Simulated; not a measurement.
# Ge4Se4, r2SCAN: a self-consistent calculation at fixed positions

Program: an electronic-structure code (development build), plane waves with its own PAW datasets. The cell matches entry 1528768 of the Crystallography Open Database, at 0.961 times its volume per atom.

## Input

Lengths are in Å, energies in eV and positions fractional. Keys for the starting density, mixing and convergence are left out.

```yaml
crystal:
  lattice:
    - [4.32190101, 0.0, 0.0]
    - [0.0, 3.76932919, 0.0]
    - [0.0, 0.0, 10.64687485]
  atoms:
    - { symbol: Ge, position: [0.106, 0.25, 0.879] }
    - { symbol: Ge, position: [0.394, 0.25, 0.379] }
    - { symbol: Ge, position: [0.606, 0.75, 0.621] }
    - { symbol: Ge, position: [0.894, 0.75, 0.121] }
    - { symbol: Se, position: [0.503, 0.25, 0.148] }
    - { symbol: Se, position: [0.997, 0.25, 0.648] }
    - { symbol: Se, position: [0.003, 0.75, 0.352] }
    - { symbol: Se, position: [0.497, 0.75, 0.852] }
kpoints:
  mp_grid: { grid: [4, 5, 2], shift: [0.5, 0.0, 0.5] }
magnetization:
  spin_polarized: false
scf:
  occupations: { method: fermi_dirac, width: 0.0664 }
  lower_state_search: "off"
hamiltonian:
  pseudopotentials: { kind: paw }
  xc: r2scan
basis:
  ecutwfc: 500
```

## Result

- Free energy: -39125.4785 eV per cell, -4890.6848 eV per atom (its zero depends on the PAW datasets)
- Energy extrapolated to zero smearing: -39125.4785 eV per cell
- Valence electrons: 120
- k-points at the start of the run: 6
- Spin: not polarised

Electrons near each atom are the smooth valence density's integral over a sphere (radii in Å: Ge 1.40, Se 1.40). The spheres may overlap, only waves up to 11 Å⁻¹ are summed, and the values aren't ionic charges.

| Atom | Electrons |
|---|---|
| Ge 1 | 12.76 |
| Ge 2 | 12.76 |
| Ge 3 | 12.76 |
| Ge 4 | 12.76 |
| Se 5 | 15.14 |
| Se 6 | 15.14 |
| Se 7 | 15.14 |
| Se 8 | 15.14 |

Long-wave Fourier components of the smooth valence density, as its integral over the cell times exp(-iG·r), in electrons:

| h k l | d, Å | Re | Im |
|---|---|---|---|
| 0 0 2 | 5.323 | -13.3 | 0.00 |
| 1 0 1 | 4.005 | -5.09 | 0.00 |
| 1 0 -1 | 4.005 | -5.09 | 0.00 |
| 1 0 2 | 3.355 | 25.9 | 0.00 |
| 1 0 -2 | 3.355 | -25.9 | 0.00 |
| 0 1 2 | 3.076 | -3.52 | 0.00 |
| 0 1 -2 | 3.076 | 3.52 | 0.00 |
| 1 1 0 | 2.841 | -22.1 | 0.00 |
| 1 -1 0 | 2.841 | 22.1 | 0.00 |
| 1 1 1 | 2.745 | 52.7 | 0.00 |
| 1 1 -1 | 2.745 | -52.7 | 0.00 |
| 1 -1 1 | 2.745 | -52.7 | 0.00 |
| 1 -1 -1 | 2.745 | 52.7 | 0.00 |
| 1 0 3 | 2.743 | 20.0 | 0.00 |

This state isn't known to be the ground state.
